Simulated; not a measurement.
# Ge2LaSi2, PBE: a self-consistent calculation at fixed positions

Program: an electronic-structure code (development build), plane waves with its own PAW datasets. The cell is a known structure type with other elements put in, at an estimated volume. It was generated, and needn't be a real material.

## Input

Lengths are in Å, energies in eV and positions fractional. Keys for the starting density, mixing and convergence are left out.

```yaml
crystal:
  lattice:
    - [0.0, 4.391621, 0.0]
    - [4.391621, 0.0, 0.0]
    - [2.195811, 2.195811, -5.219845]
  atoms:
    - { symbol: Ge, position: [0.3765, 0.3765, 0.247] }
    - { symbol: Ge, position: [0.6235, 0.6235, 0.753] }
    - { symbol: La, position: [0.0, 0.0, 0.0] }
    - { symbol: Si, position: [0.75, 0.25, 0.5] }
    - { symbol: Si, position: [0.25, 0.75, 0.5] }
kpoints:
  mp_grid: { grid: [5, 5, 4], shift: [0.0, 0.0, 0.5] }
magnetization:
  spin_polarized: false
scf:
  occupations: { method: fermi_dirac, width: 0.017 }
  lower_state_search: "off"
hamiltonian:
  pseudopotentials: { kind: paw }
  xc: pbe
basis:
  ecutwfc: 420
```

## Result

- Free energy: -16112.1748 eV per cell, -3222.4350 eV per atom (its zero depends on the PAW datasets)
- Energy extrapolated to zero smearing: -16112.1725 eV per cell
- Valence electrons: 47
- k-points at the start of the run: 30
- Spin: not polarised

Electrons near each atom are the smooth valence density's integral over a sphere (radii in Å: Ge 1.40, La 1.40, Si 1.40). The spheres may overlap, only waves up to 11 Å⁻¹ are summed, and the values aren't ionic charges.

| Atom | Electrons |
|---|---|
| Ge 1 | 13.10 |
| Ge 2 | 13.10 |
| La 3 | 8.23 |
| Si 4 | 3.29 |
| Si 5 | 3.29 |

Long-wave Fourier components of the smooth valence density, as its integral over the cell times exp(-iG·r), in electrons:

| h k l | d, Å | Re | Im |
|---|---|---|---|
| 0 0 1 | 5.220 | 2.67 | 0.00 |
| 0 1 0 | 4.048 | -9.93 | 0.00 |
| 0 1 1 | 4.048 | -9.93 | 0.00 |
| 1 0 0 | 4.048 | -9.93 | 0.00 |
| 1 0 1 | 4.048 | -9.93 | 0.00 |
| 1 1 1 | 3.105 | 21.6 | 0.00 |
| 1 -1 0 | 3.105 | 21.6 | 0.00 |
| 0 1 2 | 2.727 | 15.8 | 0.00 |
| 0 1 -1 | 2.727 | 15.8 | 0.00 |
| 1 0 2 | 2.727 | 15.8 | 0.00 |
| 1 0 -1 | 2.727 | 15.8 | 0.00 |
| 1 1 0 | 2.669 | 4.88 | 0.00 |
| 1 -1 1 | 2.669 | 4.90 | 0.00 |
| 1 -1 -1 | 2.669 | 4.90 | 0.00 |

This state isn't known to be the ground state.
